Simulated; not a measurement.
# Cu4S8Tm4, a composed functional: a self-consistent calculation at fixed positions

Program: an electronic-structure code (development build), plane waves with its own PAW datasets. The cell is strained, with displaced atoms. It was generated, and needn't be a real material.

## Input

Lengths are in Å, energies in eV and positions fractional. Keys for the starting density, mixing and convergence are left out.

```yaml
crystal:
  lattice:
    - [12.815966, -0.054569, 0.404204]
    - [-0.016209, 3.83983, -0.020938]
    - [0.190655, -0.033249, 6.226729]
  atoms:
    - { symbol: Cu, position: [0.44224, 0.240711, 0.39662] }
    - { symbol: Cu, position: [0.051619, 0.757374, 0.885792] }
    - { symbol: Cu, position: [0.945528, 0.238399, 0.113566] }
    - { symbol: Cu, position: [0.558358, 0.751, 0.611968] }
    - { symbol: S, position: [0.461277, 0.24748, 0.764634] }
    - { symbol: S, position: [0.037442, 0.749871, 0.261807] }
    - { symbol: S, position: [0.962605, 0.237471, 0.736897] }
    - { symbol: S, position: [0.540473, 0.752692, 0.242794] }
    - { symbol: S, position: [0.289488, 0.244473, 0.227595] }
    - { symbol: S, position: [0.213006, 0.745188, 0.73127] }
    - { symbol: S, position: [0.789832, 0.229656, 0.275436] }
    - { symbol: S, position: [0.709562, 0.748771, 0.775123] }
    - { symbol: Tm, position: [0.133786, 0.243643, 0.489434] }
    - { symbol: Tm, position: [0.365343, 0.765129, 0.991595] }
    - { symbol: Tm, position: [0.637568, 0.249461, 0.005996] }
    - { symbol: Tm, position: [0.866018, 0.747612, 0.496695] }
kpoints:
  mp_grid: { grid: [2, 5, 3], shift: [0.0, 0.0, 0.5] }
magnetization:
  spin_polarized: false
scf:
  occupations: { method: gaussian, width: 0.1056 }
hamiltonian:
  pseudopotentials: { kind: paw }
  xc: { exchange: r2scan, correlation: pbe }
basis:
  ecutwfc: 500
```

## Result

- Free energy: -85471.0203 eV per cell, -5341.9388 eV per atom (its zero depends on the PAW datasets)
- Energy extrapolated to zero smearing: -85470.8790 eV per cell
- Valence electrons: 216
- k-points at the start of the run: 16
- Spin: not polarised

Electrons near each atom are the smooth valence density's integral over a sphere (radii in Å: Cu 1.40, S 1.32, Tm 1.40). The spheres may overlap, only waves up to 11 Å⁻¹ are summed, and the values aren't ionic charges.

| Atom | Electrons |
|---|---|
| Cu 1 | 18.58 |
| Cu 2 | 18.70 |
| Cu 3 | 18.75 |
| Cu 4 | 18.63 |
| S 5 | 5.57 |
| S 6 | 5.57 |
| S 7 | 5.54 |
| S 8 | 5.54 |
| S 9 | 5.62 |
| S 10 | 5.52 |
| S 11 | 5.60 |
| S 12 | 5.63 |
| Tm 13 | 20.95 |
| Tm 14 | 20.96 |
| Tm 15 | 20.94 |
| Tm 16 | 20.98 |

Long-wave Fourier components of the smooth valence density, as the integral over the cell of the density times exp(-iG·r), in electrons:

| h k l | d, Å | Re | Im |
|---|---|---|---|
| 1 0 0 | 12.797 | 0.81 | 0.69 |
| 2 0 0 | 6.399 | 43.7 | 0.51 |
| 0 0 1 | 6.217 | -0.86 | -0.68 |
| 1 0 1 | 5.734 | -4.43 | -1.61 |
| 1 0 -1 | 5.461 | -5.34 | 2.44 |
| 2 0 1 | 4.604 | 24.4 | 0.94 |
| 2 0 -1 | 4.327 | -25.6 | -0.83 |
| 3 0 0 | 4.266 | 3.94 | -0.03 |
| 0 1 0 | 3.840 | 6.04 | 0.03 |
| 1 -1 0 | 3.686 | 1.01 | -1.44 |
| 1 1 0 | 3.670 | -0.61 | -1.72 |
| 3 0 1 | 3.624 | 81.9 | 1.78 |
| 3 0 -1 | 3.420 | 79.2 | -1.80 |
| 2 -1 0 | 3.304 | 16.9 | 1.03 |

This state isn't known to be the ground state. Spin polarisation was switched off, and a magnetic state may lie much lower.
